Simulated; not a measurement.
# Cr2Se, PBE0: a self-consistent calculation at fixed positions

Program: an electronic-structure code (development build), plane waves with its own PAW datasets. The cell is a crystal's, with a point defect. It was generated, and needn't be a real material.

## Input

Lengths are in Å, energies in eV and positions fractional. Keys for the starting density, mixing and convergence are left out.

```yaml
crystal:
  lattice:
    - [3.688239, 0.002629, -0.007876]
    - [-1.841843, 3.198659, 0.000358]
    - [-0.012868, -0.006754, 6.044928]
  atoms:
    - { symbol: Cr, position: [0.989208, 0.993339, 0.006126], spin: 3.0 }
    - { symbol: Cr, position: [0.976194, 0.9892, 0.496118], spin: -3.0 }
    - { symbol: Se, position: [0.685071, 0.347188, 0.754507] }
kpoints:
  mp_grid: { grid: [3, 3, 2], shift: [0, 0, 0] }
magnetization:
  spin_polarized: true
scf:
  occupations: { method: fermi_dirac }
hamiltonian:
  pseudopotentials: { kind: paw }
  xc: pbe0
basis:
  ecutwfc: 420
```

## Result

The hybrid ran on the mesh above. Its free energy and density were then corrected to a 6×6×3 mesh, by adding the change that a PBE run showed between the two meshes.

- Free energy: -12223.8939 eV per cell, -4074.6313 eV per atom (its zero depends on the PAW datasets)
- Valence electrons: 44
- k-points at the start of the run: 10
- Spin: collinear
- Total spin moment of the cell: about -0.2 μB

Electrons near each atom are the smooth valence density's integral over a sphere (radii in Å: Cr 1.40, Se 1.40). The spheres may overlap, only waves up to 11 Å⁻¹ are summed, and the values aren't ionic charges. The spin moments are the program's own, from other spheres that don't overlap.

| Atom | Electrons | Spin moment, μB |
|---|---|---|
| Cr 1 | 12.90 | 3.72 |
| Cr 2 | 12.94 | -3.90 |
| Se 3 | 15.27 | -0.05 |

Long-wave Fourier components of the smooth valence density, as its integral over the cell times exp(-iG·r), in electrons:

| h k l | d, Å | Re | Im |
|---|---|---|---|
| 0 0 1 | 6.045 | 0.38 | 13.6 |
| 0 1 0 | 3.200 | 13.0 | -8.22 |
| 1 0 0 | 3.197 | 14.9 | 12.6 |
| 1 -1 0 | 3.194 | 13.5 | -8.59 |
| 0 0 2 | 3.022 | 7.79 | 0.42 |
| 1 0 -1 | 2.832 | 9.43 | 4.22 |
| 0 1 -1 | 2.831 | -8.82 | 6.06 |
| 1 -1 -1 | 2.827 | -9.12 | 5.26 |
| 0 1 1 | 2.825 | 8.42 | -7.00 |
| 1 0 1 | 2.821 | -9.61 | -5.12 |
| 1 -1 1 | 2.821 | 8.77 | -6.77 |
| 1 0 -2 | 2.202 | 18.6 | -5.76 |
| 0 1 -2 | 2.200 | 19.3 | 8.24 |
| 1 -1 -2 | 2.198 | 18.9 | 8.47 |

This state isn't known to be the ground state.
